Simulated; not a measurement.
# Mn2W2O8, PBE: a self-consistent calculation at fixed positions

Program: an electronic-structure code (development build), plane waves with its own PAW datasets. The cell is a known structure type with other elements put in, at an estimated volume. It was generated, and needn't be a real material.

## Input

Lengths are in Å, energies in eV and positions fractional. Keys for the starting density, mixing and convergence are left out.

```yaml
crystal:
  lattice:
    - [-3.14161, 3.300888, 3.190291]
    - [3.14161, -3.300888, 3.190291]
    - [3.14161, 3.300888, -3.190291]
  atoms:
    - { symbol: Mn, position: [0.5, 0.5, 0.0] }
    - { symbol: Mn, position: [0.0, 0.5, 0.5] }
    - { symbol: W, position: [0.27, 0.02, 0.25] }
    - { symbol: W, position: [0.73, 0.98, 0.75] }
    - { symbol: O, position: [0.272, 0.315, 0.543] }
    - { symbol: O, position: [0.272, 0.729, 0.957] }
    - { symbol: O, position: [0.728, 0.271, 0.043] }
    - { symbol: O, position: [0.728, 0.685, 0.457] }
    - { symbol: O, position: [0.181, 0.195, 0.986] }
    - { symbol: O, position: [0.709, 0.195, 0.514] }
    - { symbol: O, position: [0.819, 0.805, 0.014] }
    - { symbol: O, position: [0.291, 0.805, 0.486] }
kpoints:
  mp_grid: { grid: [4, 4, 4], shift: [0.0, 0.0, 0.0] }
magnetization:
  spin_polarized: false
scf:
  occupations: { method: fermi_dirac }
  lower_state_search: "off"
hamiltonian:
  pseudopotentials: { kind: paw }
  xc: pbe
basis:
  ecutwfc: 420
```

## Result

- Free energy: -33105.2290 eV per cell, -2758.7691 eV per atom (its zero depends on the PAW datasets)
- Energy extrapolated to zero smearing: -33104.9316 eV per cell
- Valence electrons: 106
- k-points at the start of the run: 18
- Spin: not polarised

Electrons near each atom are the smooth valence density's integral over a sphere (radii in Å: Mn 1.40, W 1.40, O 0.95). The spheres may overlap, only waves up to 11 Å⁻¹ are summed, and the values aren't ionic charges.

| Atom | Electrons |
|---|---|
| Mn 1 | 14.78 |
| Mn 2 | 14.78 |
| W 3 | 13.10 |
| W 4 | 13.10 |
| O 5 | 5.75 |
| O 6 | 5.75 |
| O 7 | 5.75 |
| O 8 | 5.75 |
| O 9 | 5.72 |
| O 10 | 5.72 |
| O 11 | 5.72 |
| O 12 | 5.72 |

Long-wave Fourier components of the smooth valence density, as its integral over the cell times exp(-iG·r), in electrons:

| h k l | d, Å | Re | Im |
|---|---|---|---|
| 0 1 -1 | 4.588 | 3.66 | 0.00 |
| 1 0 0 | 4.588 | -3.66 | 0.00 |
| 0 1 0 | 4.477 | -3.47 | 0.00 |
| 1 0 -1 | 4.477 | -3.47 | 0.00 |
| 1 -1 1 | 3.301 | 5.75 | 0.00 |
| 1 1 -1 | 3.190 | 39.5 | 0.00 |
| 1 -1 -1 | 3.142 | 38.4 | 0.00 |
| 0 1 -2 | 2.657 | -21.6 | 0.00 |
| 1 0 1 | 2.657 | -21.6 | 0.00 |
| 1 -2 1 | 2.657 | -21.6 | 0.00 |
| 2 -1 0 | 2.657 | -21.6 | 0.00 |
| 0 2 -1 | 2.612 | 0.95 | 0.00 |
| 1 1 0 | 2.612 | -0.95 | 0.00 |
| 1 1 -2 | 2.612 | 0.95 | 0.00 |

This state isn't known to be the ground state.
